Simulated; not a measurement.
# S4Li2Nb2, PBE: a self-consistent calculation at fixed positions

Program: an electronic-structure code (development build), plane waves with its own PAW datasets. The cell is strained, with displaced atoms. It was generated, and needn't be a real material.

## Input

Lengths are in Å, energies in eV and positions fractional. Keys for the starting density, mixing and convergence are left out.

```yaml
crystal:
  lattice:
    - [1.692493, 2.942406, 0.006119]
    - [-1.728945, 2.963452, -0.033443]
    - [0.153211, -0.061093, 13.28792]
  atoms:
    - { symbol: S, position: [0.334873, 0.294261, 0.14248] }
    - { symbol: S, position: [0.701643, 0.618624, 0.630975] }
    - { symbol: S, position: [0.290787, 0.275052, 0.377196] }
    - { symbol: S, position: [0.685913, 0.617049, 0.89066] }
    - { symbol: Li, position: [0.02723, 0.061948, 0.006182] }
    - { symbol: Li, position: [0.983739, 0.006692, 0.495133] }
    - { symbol: Nb, position: [0.014935, 0.013628, 0.249242] }
    - { symbol: Nb, position: [0.05872, 0.030985, 0.751346] }
kpoints:
  mp_grid: { grid: [6, 6, 2], shift: [0.5, 0.5, 0.0] }
magnetization:
  spin_polarized: false
scf:
  occupations: { method: fermi_dirac }
  lower_state_search: "off"
hamiltonian:
  pseudopotentials: { kind: paw }
  xc: pbe
basis:
  ecutwfc: 420
```

## Result

- Free energy: -13130.9004 eV per cell, -1641.3625 eV per atom (its zero depends on the PAW datasets)
- Energy extrapolated to zero smearing: -13130.8958 eV per cell
- Valence electrons: 56
- k-points at the start of the run: 36
- Spin: not polarised

Electrons near each atom are the smooth valence density's integral over a sphere (radii in Å: S 1.32, Li 1.40, Nb 1.40). The spheres may overlap, only waves up to 11 Å⁻¹ are summed, and the values aren't ionic charges.

| Atom | Electrons |
|---|---|
| S 1 | 5.64 |
| S 2 | 5.48 |
| S 3 | 5.50 |
| S 4 | 5.38 |
| Li 5 | 2.89 |
| Li 6 | 2.81 |
| Nb 7 | 11.53 |
| Nb 8 | 11.23 |

Long-wave Fourier components of the smooth valence density, as the integral over the cell of the density times exp(-iG·r), in electrons:

| h k l | d, Å | Re | Im |
|---|---|---|---|
| 0 0 1 | 13.285 | 0.18 | -0.84 |
| 0 0 2 | 6.642 | -17.5 | 0.11 |
| 0 0 3 | 4.428 | 0.02 | 0.95 |
| 0 0 4 | 3.321 | 6.96 | 3.07 |
| 0 1 0 | 2.976 | 11.7 | -4.28 |
| 1 1 0 | 2.953 | 9.36 | -7.47 |
| 1 0 0 | 2.944 | 12.6 | -3.04 |
| 0 1 -1 | 2.919 | 4.84 | 1.81 |
| 0 1 1 | 2.889 | -5.51 | -2.25 |
| 1 1 -1 | 2.888 | -6.91 | -1.61 |
| 1 0 1 | 2.884 | -5.27 | -0.33 |
| 1 1 1 | 2.877 | 7.79 | -0.31 |
| 1 0 -1 | 2.865 | 4.15 | 0.33 |
| 0 1 -2 | 2.741 | -8.77 | 1.30 |

This state isn't known to be the ground state.
